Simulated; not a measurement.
# Eu2SbTeO6, PBE: a self-consistent calculation at fixed positions

Program: an electronic-structure code (development build), plane waves with its own PAW datasets. The cell is a known structure type with other elements put in, at an estimated volume. It was generated, and needn't be a real material.

## Input

Lengths are in Å, energies in eV and positions fractional. Keys for the starting density, mixing and convergence are left out.

```yaml
crystal:
  lattice:
    - [2.849365, 4.935242, 0.0]
    - [-2.849365, 4.935242, 0.0]
    - [0.0, -3.290161, 5.450444]
  atoms:
    - { symbol: Eu, position: [0.30167, 0.30167, 0.90501] }
    - { symbol: Eu, position: [0.03233, 0.03233, 0.09699] }
    - { symbol: Sb, position: [0.50701, 0.50701, 0.52103] }
    - { symbol: Te, position: [0.82695, 0.82695, 0.48085] }
    - { symbol: O, position: [0.873, 0.617, 0.725] }
    - { symbol: O, position: [0.235, 0.873, 0.725] }
    - { symbol: O, position: [0.617, 0.235, 0.725] }
    - { symbol: O, position: [0.103, 0.455, 0.275] }
    - { symbol: O, position: [0.717, 0.103, 0.275] }
    - { symbol: O, position: [0.455, 0.717, 0.275] }
kpoints:
  mp_grid: { grid: [4, 4, 4], shift: [0.0, 0.0, 0.0] }
magnetization:
  spin_polarized: false
scf:
  occupations: { method: fermi_dirac }
  lower_state_search: "off"
hamiltonian:
  pseudopotentials: { kind: paw }
  xc: pbe
basis:
  ecutwfc: 420
```

## Result

- Free energy: -34391.4116 eV per cell, -3439.1412 eV per atom (its zero depends on the PAW datasets)
- Energy extrapolated to zero smearing: -34390.5853 eV per cell
- Valence electrons: 101
- k-points at the start of the run: 14
- Spin: not polarised

Electrons near each atom are the smooth valence density's integral over a sphere (radii in Å: Eu 1.40, Sb 1.40, Te 1.40, O 0.95). The spheres may overlap, only waves up to 11 Å⁻¹ are summed, and the values aren't ionic charges.

| Atom | Electrons |
|---|---|
| Eu 1 | 14.83 |
| Eu 2 | 14.84 |
| Sb 3 | 13.28 |
| Te 4 | 14.06 |
| O 5 | 5.68 |
| O 6 | 5.68 |
| O 7 | 5.68 |
| O 8 | 5.67 |
| O 9 | 5.67 |
| O 10 | 5.67 |

Long-wave Fourier components of the smooth valence density, as its integral over the cell times exp(-iG·r), in electrons:

| h k l | d, Å | Re | Im |
|---|---|---|---|
| 0 0 1 | 5.450 | -7.51 | -0.09 |
| 0 1 0 | 4.725 | 0.97 | -0.89 |
| 1 0 0 | 4.725 | 0.97 | -0.89 |
| 1 1 -1 | 4.725 | 0.97 | 0.89 |
| 0 1 -1 | 4.225 | 7.66 | -13.8 |
| 1 0 -1 | 4.225 | 7.66 | -13.8 |
| 1 1 0 | 4.225 | 7.66 | 13.8 |
| 1 0 1 | 3.148 | 14.1 | -26.0 |
| 1 1 -2 | 3.148 | 14.1 | 26.0 |
| 0 1 1 | 3.148 | 14.1 | -26.0 |
| 1 2 -1 | 2.849 | 23.3 | 0.09 |
| 1 -1 0 | 2.849 | 23.3 | 0.09 |
| 2 1 -1 | 2.849 | 23.3 | -0.09 |
| 0 1 -2 | 2.726 | -5.64 | 10.3 |

This state isn't known to be the ground state.
